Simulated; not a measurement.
# Cs4Zr2S6, r2SCAN: a self-consistent calculation at fixed positions

Program: an electronic-structure code (development build), plane waves with its own PAW datasets. The cell is a known structure type with other elements put in, then strained and with its atoms displaced. It was generated, and needn't be a real material.

## Input

Lengths are in Å, energies in eV and positions fractional. Keys for the starting density, mixing and convergence are left out.

```yaml
crystal:
  lattice:
    - [6.380866, 4.66203, 0.032641]
    - [6.358767, -4.631642, 0.014885]
    - [-0.025938, -0.013326, -6.971176]
  atoms:
    - { symbol: Cs, position: [0.511539, 0.173956, 0.742941] }
    - { symbol: Cs, position: [0.496226, 0.816014, 0.254876] }
    - { symbol: Cs, position: [0.190178, 0.506363, 0.243228] }
    - { symbol: Cs, position: [0.824633, 0.495701, 0.75259] }
    - { symbol: Zr, position: [0.089091, 0.917954, 0.7493] }
    - { symbol: Zr, position: [0.911695, 0.086775, 0.247583] }
    - { symbol: S, position: [0.130123, 0.144736, 0.003438] }
    - { symbol: S, position: [0.866259, 0.860263, 0.496245] }
    - { symbol: S, position: [0.868777, 0.861192, 0.003714] }
    - { symbol: S, position: [0.134636, 0.140503, 0.491745] }
    - { symbol: S, position: [0.340581, 0.66257, 0.747263] }
    - { symbol: S, position: [0.650684, 0.334749, 0.25707] }
kpoints:
  mp_grid: { grid: [3, 3, 3], shift: [0.5, 0.0, 0.0] }
magnetization:
  spin_polarized: false
scf:
  occupations: { method: fermi_dirac }
  lower_state_search: "off"
hamiltonian:
  pseudopotentials: { kind: paw }
  xc: r2scan
basis:
  ecutwfc: 500
```

## Result

- Free energy: -36589.7397 eV per cell, -3049.1450 eV per atom (its zero depends on the PAW datasets)
- Energy extrapolated to zero smearing: -36589.7397 eV per cell
- Valence electrons: 96
- k-points at the start of the run: 14
- Spin: not polarised

Electrons near each atom are the smooth valence density's integral over a sphere (radii in Å: Cs 1.40, Zr 1.40, S 1.32). The spheres may overlap, only waves up to 11 Å⁻¹ are summed, and the values aren't ionic charges.

| Atom | Electrons |
|---|---|
| Cs 1 | 6.68 |
| Cs 2 | 6.69 |
| Cs 3 | 6.69 |
| Cs 4 | 6.69 |
| Zr 5 | 9.94 |
| Zr 6 | 9.99 |
| S 7 | 5.39 |
| S 8 | 5.38 |
| S 9 | 5.39 |
| S 10 | 5.39 |
| S 11 | 5.34 |
| S 12 | 5.34 |

Long-wave Fourier components of the smooth valence density, as its integral over the cell times exp(-iG·r), in electrons:

| h k l | d, Å | Re | Im |
|---|---|---|---|
| 1 0 0 | 7.525 | 17.5 | -0.12 |
| 0 1 0 | 7.491 | 17.7 | -0.17 |
| 0 0 1 | 6.971 | -0.34 | -0.65 |
| 1 1 0 | 6.370 | 16.6 | 0.32 |
| 1 0 -1 | 5.133 | -4.92 | -0.48 |
| 0 1 -1 | 5.107 | 5.88 | -0.04 |
| 0 1 1 | 5.100 | -6.64 | 0.03 |
| 1 0 1 | 5.095 | 6.87 | 0.20 |
| 1 1 -1 | 4.720 | -0.92 | 0.60 |
| 1 1 1 | 4.685 | 0.85 | -0.47 |
| 1 -1 0 | 4.647 | 11.8 | 0.69 |
| 1 -1 -1 | 3.873 | -21.9 | 1.73 |
| 2 1 0 | 3.869 | 4.30 | -1.08 |
| 1 -1 1 | 3.860 | 22.2 | -0.63 |

This state isn't known to be the ground state.
